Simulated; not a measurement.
# SrEu2NiO5, r2SCAN: a self-consistent calculation at fixed positions

Program: an electronic-structure code (development build), plane waves with its own PAW datasets. The cell is disordered. It was generated, and needn't be a real material.

## Input

Lengths are in Å, energies in eV and positions fractional. Keys for the starting density, mixing and convergence are left out.

```yaml
crystal:
  lattice:
    - [5.342009, 0.472195, -0.007822]
    - [0.438402, 4.381925, 0.071217]
    - [0.113209, 0.370527, 5.363622]
  atoms:
    - { symbol: Sr, position: [0.487056, 0.655537, 0.014866] }
    - { symbol: Eu, position: [0.89524, 0.51595, 0.453684] }
    - { symbol: Eu, position: [0.92379, 0.050327, 0.028956] }
    - { symbol: Ni, position: [0.302744, 0.18881, 0.716875] }
    - { symbol: O, position: [0.37612, 0.945036, 0.383873] }
    - { symbol: O, position: [0.665501, 0.155756, 0.664984] }
    - { symbol: O, position: [0.094775, 0.520348, 0.904709] }
    - { symbol: O, position: [0.25676, 0.711273, 0.584512] }
    - { symbol: O, position: [0.356694, 0.319689, 0.346534] }
kpoints:
  mp_grid: { grid: [4, 4, 4], shift: [0.5, 0.5, 0.0] }
magnetization:
  spin_polarized: false
scf:
  occupations: { method: fermi_dirac }
  lower_state_search: standard
hamiltonian:
  pseudopotentials: { kind: paw }
  xc: r2scan
basis:
  ecutwfc: 500
```

## Result

- Free energy: -29784.2874 eV per cell, -3309.3653 eV per atom (its zero depends on the PAW datasets)
- Energy extrapolated to zero smearing: -29784.1180 eV per cell
- Valence electrons: 92
- k-points at the start of the run: 32
- Spin: not polarised

Electrons near each atom are the smooth valence density's integral over a sphere (radii in Å: Sr 1.40, Eu 1.40, Ni 1.38, O 0.95). The spheres may overlap, only waves up to 11 Å⁻¹ are summed, and the values aren't ionic charges.

| Atom | Electrons |
|---|---|
| Sr 1 | 8.28 |
| Eu 2 | 14.85 |
| Eu 3 | 14.95 |
| Ni 4 | 18.04 |
| O 5 | 5.59 |
| O 6 | 5.64 |
| O 7 | 5.65 |
| O 8 | 5.56 |
| O 9 | 5.62 |

Long-wave Fourier components of the smooth valence density, as its integral over the cell times exp(-iG·r), in electrons:

| h k l | d, Å | Re | Im |
|---|---|---|---|
| 0 0 1 | 5.357 | -5.72 | 11.5 |
| 1 0 0 | 5.268 | 4.47 | -13.4 |
| 0 1 0 | 4.312 | 0.70 | -13.3 |
| 1 0 1 | 3.774 | 17.4 | 1.67 |
| 1 0 -1 | 3.738 | -5.68 | 8.90 |
| 1 1 0 | 3.688 | -10.6 | -0.52 |
| 0 1 1 | 3.505 | 21.6 | 7.50 |
| 0 1 -1 | 3.230 | -1.95 | -2.04 |
| 1 1 1 | 3.155 | 12.7 | -4.86 |
| 1 -1 0 | 3.070 | -0.10 | -3.79 |
| 1 1 -1 | 2.933 | 23.1 | 11.0 |
| 1 -1 -1 | 2.728 | 10.8 | 18.0 |
| 0 0 2 | 2.679 | 7.92 | 0.20 |
| 2 0 0 | 2.634 | -4.45 | 24.4 |

This state isn't known to be the ground state.
